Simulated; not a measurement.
# InNY3, BLYP: a self-consistent calculation at fixed positions

Program: an electronic-structure code (development build), plane waves with its own PAW datasets. The cell is a known structure type with other elements put in, then strained and with its atoms displaced. It was generated, and needn't be a real material.

## Input

Lengths are in Å, energies in eV and positions fractional. Keys for the starting density, mixing and convergence are left out.

```yaml
crystal:
  lattice:
    - [4.637259, -0.071787, -0.083651]
    - [-0.071787, 4.535287, 0.017608]
    - [-0.083651, 0.017608, 4.627961]
  atoms:
    - { symbol: In, position: [0.000863, 0.011884, 0.009613] }
    - { symbol: "N", position: [0.504307, 0.520911, 0.523201] }
    - { symbol: "Y", position: [0.501337, 0.466481, 0.010395] }
    - { symbol: "Y", position: [0.95934, 0.479471, 0.480722] }
    - { symbol: "Y", position: [0.500617, 0.013889, 0.507315] }
kpoints:
  mp_grid: { grid: [4, 4, 4], shift: [0.0, 0.0, 0.0] }
magnetization:
  spin_polarized: false
scf:
  occupations: { method: gaussian, width: 0.0651 }
  lower_state_search: "off"
hamiltonian:
  pseudopotentials: { kind: paw }
  xc: blyp
basis:
  ecutwfc: 420
```

## Result

- Free energy: -17586.0820 eV per cell, -3517.2164 eV per atom (its zero depends on the PAW datasets)
- Energy extrapolated to zero smearing: -17586.0794 eV per cell
- Valence electrons: 51
- k-points at the start of the run: 36
- Spin: not polarised

Electrons near each atom are the smooth valence density's integral over a sphere (radii in Å: In 1.40, N 1.02, Y 1.40). The spheres may overlap, only waves up to 11 Å⁻¹ are summed, and the values aren't ionic charges.

| Atom | Electrons |
|---|---|
| In 1 | 11.77 |
| N 2 | 5.06 |
| Y 3 | 9.18 |
| Y 4 | 9.23 |
| Y 5 | 9.22 |

Long-wave Fourier components of the smooth valence density, as its integral over the cell times exp(-iG·r), in electrons:

| h k l | d, Å | Re | Im |
|---|---|---|---|
| 1 0 0 | 4.633 | -2.15 | 2.14 |
| 0 0 1 | 4.626 | -1.82 | -1.08 |
| 0 1 0 | 4.534 | -1.65 | -3.46 |
| 1 0 -1 | 3.334 | 6.24 | 0.01 |
| 1 -1 0 | 3.292 | 6.03 | -1.54 |
| 0 1 1 | 3.249 | 5.83 | -0.78 |
| 0 1 -1 | 3.227 | 6.35 | -1.33 |
| 1 0 1 | 3.216 | 6.45 | -3.15 |
| 1 1 0 | 3.191 | 6.32 | -1.73 |
| 1 -1 -1 | 2.722 | 17.7 | 0.01 |
| 1 1 -1 | 2.651 | 16.8 | 2.08 |
| 1 -1 1 | 2.644 | 16.7 | 0.22 |
| 1 1 1 | 2.603 | 16.1 | 2.16 |
| 2 0 0 | 2.317 | 19.2 | 1.47 |

This state isn't known to be the ground state.
